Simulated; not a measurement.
# O12Cu6Yb2Ba4, r2SCAN: a self-consistent calculation at fixed positions

Program: an electronic-structure code (development build), plane waves with its own PAW datasets. The cell is a slab in vacuum. It was generated, and needn't be a real material.

## Input

Lengths are in Å, energies in eV and positions fractional. Keys for the starting density, mixing and convergence are left out.

```yaml
crystal:
  lattice:
    - [3.756644, 0.0, 0.0]
    - [0.138058, -12.266596, 0.0]
    - [0.0, 0.0, 16.867477]
  atoms:
    - { symbol: O, position: [0.018471, 0.167201, 0.038325] }
    - { symbol: O, position: [0.068498, 0.257895, 0.260703] }
    - { symbol: O, position: [0.030652, 0.881625, 0.109538] }
    - { symbol: O, position: [0.079292, 0.983294, 0.320061] }
    - { symbol: Cu, position: [0.089986, 0.452607, 0.209536], spin: 1.0 }
    - { symbol: Cu, position: [0.151325, 0.546758, 0.428214], spin: -1.0 }
    - { symbol: Cu, position: [0.043055, 0.697301, 0.152693], spin: 1.0 }
    - { symbol: Cu, position: [0.110897, 0.785518, 0.369904], spin: -1.0 }
    - { symbol: Yb, position: [0.562656, 0.53453, 0.069557], spin: 1.0 }
    - { symbol: Yb, position: [0.618108, 0.625614, 0.288238], spin: -1.0 }
    - { symbol: Ba, position: [0.555229, 0.250342, 0.139905] }
    - { symbol: Ba, position: [0.631933, 0.340046, 0.349741] }
    - { symbol: Ba, position: [0.512933, 0.801971, 0.010674] }
    - { symbol: Ba, position: [0.561486, 0.904431, 0.219842] }
    - { symbol: Cu, position: [0.021455, 0.032787, 0.074429], spin: 1.0 }
    - { symbol: Cu, position: [0.090775, 0.133462, 0.291061], spin: -1.0 }
    - { symbol: O, position: [0.077118, 0.427403, 0.101013] }
    - { symbol: O, position: [0.098927, 0.516245, 0.310771] }
    - { symbol: O, position: [0.559303, 0.470509, 0.205558] }
    - { symbol: O, position: [0.64675, 0.573295, 0.418347] }
    - { symbol: O, position: [0.994736, 0.639948, 0.044251] }
    - { symbol: O, position: [0.106736, 0.742598, 0.264915] }
    - { symbol: O, position: [0.551401, 0.693644, 0.159554] }
    - { symbol: O, position: [0.651674, 0.772068, 0.374572] }
kpoints:
  mp_grid: { grid: [5, 2, 1], shift: [0.0, 0.0, 0.0] }
magnetization:
  spin_polarized: true
scf:
  occupations: { method: fermi_dirac }
hamiltonian:
  pseudopotentials: { kind: paw }
  xc: r2scan
basis:
  ecutwfc: 500
```

## Result

- Free energy: -98087.5015 eV per cell, -4086.9792 eV per atom (its zero depends on the PAW datasets)
- Energy extrapolated to zero smearing: -98087.3525 eV per cell
- Valence electrons: 274
- k-points at the start of the run: 6
- Spin: collinear

Electrons near each atom are the smooth valence density's integral over a sphere (radii in Å: O 0.95, Cu 1.40, Yb 1.40, Ba 1.40). The spheres may overlap, only waves up to 11 Å⁻¹ are summed, and the values aren't ionic charges. The spin moments are the program's own, from other spheres that don't overlap.

| Atom | Electrons | Spin moment, μB |
|---|---|---|
| O 1 | 5.59 | -0.09 |
| O 2 | 5.86 | -0.02 |
| O 3 | 5.66 | -0.01 |
| O 4 | 5.53 | -0.23 |
| Cu 5 | 19.71 | 0.10 |
| Cu 6 | 18.83 | -0.15 |
| Cu 7 | 19.37 | 0.32 |
| Cu 8 | 19.23 | -0.47 |
| Yb 9 | 22.09 | 0.62 |
| Yb 10 | 22.13 | -0.84 |
| Ba 11 | 7.37 | 0.00 |
| Ba 12 | 7.40 | 0.00 |
| Ba 13 | 7.37 | 0.00 |
| Ba 14 | 7.42 | 0.00 |
| Cu 15 | 19.03 | -0.06 |
| Cu 16 | 19.64 | -0.09 |
| O 17 | 5.69 | 0.04 |
| O 18 | 5.73 | -0.05 |
| O 19 | 5.76 | 0.01 |
| O 20 | 5.64 | -0.12 |
| O 21 | 5.71 | 0.06 |
| O 22 | 5.74 | -0.08 |
| O 23 | 5.77 | 0.05 |
| O 24 | 5.68 | -0.29 |

Long-wave Fourier components of the smooth valence density, as the integral over the cell of the density times exp(-iG·r), in electrons:

| h k l | d, Å | Re | Im |
|---|---|---|---|
| 0 0 1 | 16.867 | 36.0 | -192 |
| 0 1 0 | 12.267 | -54.9 | 51.4 |
| 0 1 1 | 9.921 | 39.5 | 34.7 |
| 0 1 -1 | 9.921 | -23.2 | -43.0 |
| 0 0 2 | 8.434 | -37.0 | -15.1 |
| 0 1 2 | 6.950 | -3.43 | 6.62 |
| 0 1 -2 | 6.950 | 16.4 | 3.14 |
| 0 2 0 | 6.133 | 18.3 | -45.1 |
| 0 2 1 | 5.764 | -15.6 | -8.99 |
| 0 2 -1 | 5.764 | 41.6 | 0.79 |
| 0 0 3 | 5.622 | 29.9 | -40.6 |
| 0 1 3 | 5.111 | 45.6 | 14.5 |
| 0 1 -3 | 5.111 | -2.70 | -5.69 |
| 0 2 2 | 4.960 | 22.7 | -20.0 |

This state isn't known to be the ground state.
